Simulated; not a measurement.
# NiN2, a composed functional: a self-consistent calculation at fixed positions

Program: an electronic-structure code (development build), plane waves with its own PAW datasets. The cell is a known structure type with other elements put in, at an estimated volume. It was generated, and needn't be a real material.

## Input

Lengths are in Å, energies in eV and positions fractional. Keys for the starting density, mixing and convergence are left out.

```yaml
crystal:
  lattice:
    - [0.0, 2.36336251, 2.36336251]
    - [2.36336251, 0.0, 2.36336251]
    - [2.36336251, 2.36336251, 0.0]
  atoms:
    - { symbol: Ni, position: [0.0, 0.0, 0.0], spin: 2.0 }
    - { symbol: "N", position: [0.25, 0.25, 0.25] }
    - { symbol: "N", position: [0.75, 0.75, 0.75] }
kpoints:
  mp_grid: { grid: [4, 4, 4], shift: [0, 0, 0] }
magnetization:
  spin_polarized: true
scf:
  occupations: { method: fermi_dirac }
hamiltonian:
  pseudopotentials: { kind: paw }
  xc: { exchange: pbe, correlation: pbe, exx: { coeff: 0.082 } }
basis:
  ecutwfc: 420
```

## Result

The hybrid ran on the mesh above. Its free energy and density were then corrected to a 7×7×7 mesh, by adding the change that a PBE run showed between the two meshes.

- Free energy: -6602.2368 eV per cell, -2200.7456 eV per atom (its zero depends on the PAW datasets)
- Valence electrons: 28
- k-points at the start of the run: 8
- Spin: collinear
- Total spin moment of the cell: about -0.1 μB

Electrons near each atom are the smooth valence density's integral over a sphere (radii in Å: Ni 1.38, N 1.02). The spheres may overlap, only waves up to 11 Å⁻¹ are summed, and the values aren't ionic charges. The spin moments are the program's own, from other spheres that don't overlap.

| Atom | Electrons | Spin moment, μB |
|---|---|---|
| Ni 1 | 18.47 | -0.11 |
| N 2 | 4.60 | 0.01 |
| N 3 | 4.60 | 0.01 |

Long-wave Fourier components of the smooth valence density, as its integral over the cell times exp(-iG·r), in electrons:

| h k l | d, Å | Re | Im |
|---|---|---|---|
| 0 0 1 | 2.729 | 12.9 | 0.00 |
| 0 1 0 | 2.729 | 12.9 | 0.00 |
| 1 0 0 | 2.729 | 12.9 | 0.00 |
| 1 1 1 | 2.729 | 12.9 | 0.00 |
| 0 1 1 | 2.363 | 6.70 | 0.00 |
| 1 0 1 | 2.363 | 6.70 | 0.00 |
| 1 1 0 | 2.363 | 6.70 | 0.00 |
| 0 1 -1 | 1.671 | 11.5 | 0.00 |
| 1 0 -1 | 1.671 | 11.5 | 0.00 |
| 1 1 2 | 1.671 | 11.5 | 0.00 |
| 1 2 1 | 1.671 | 11.5 | 0.00 |
| 1 -1 0 | 1.671 | 11.5 | 0.00 |
| 2 1 1 | 1.671 | 11.5 | 0.00 |
| 0 1 2 | 1.425 | 7.24 | 0.00 |

This state isn't known to be the ground state.
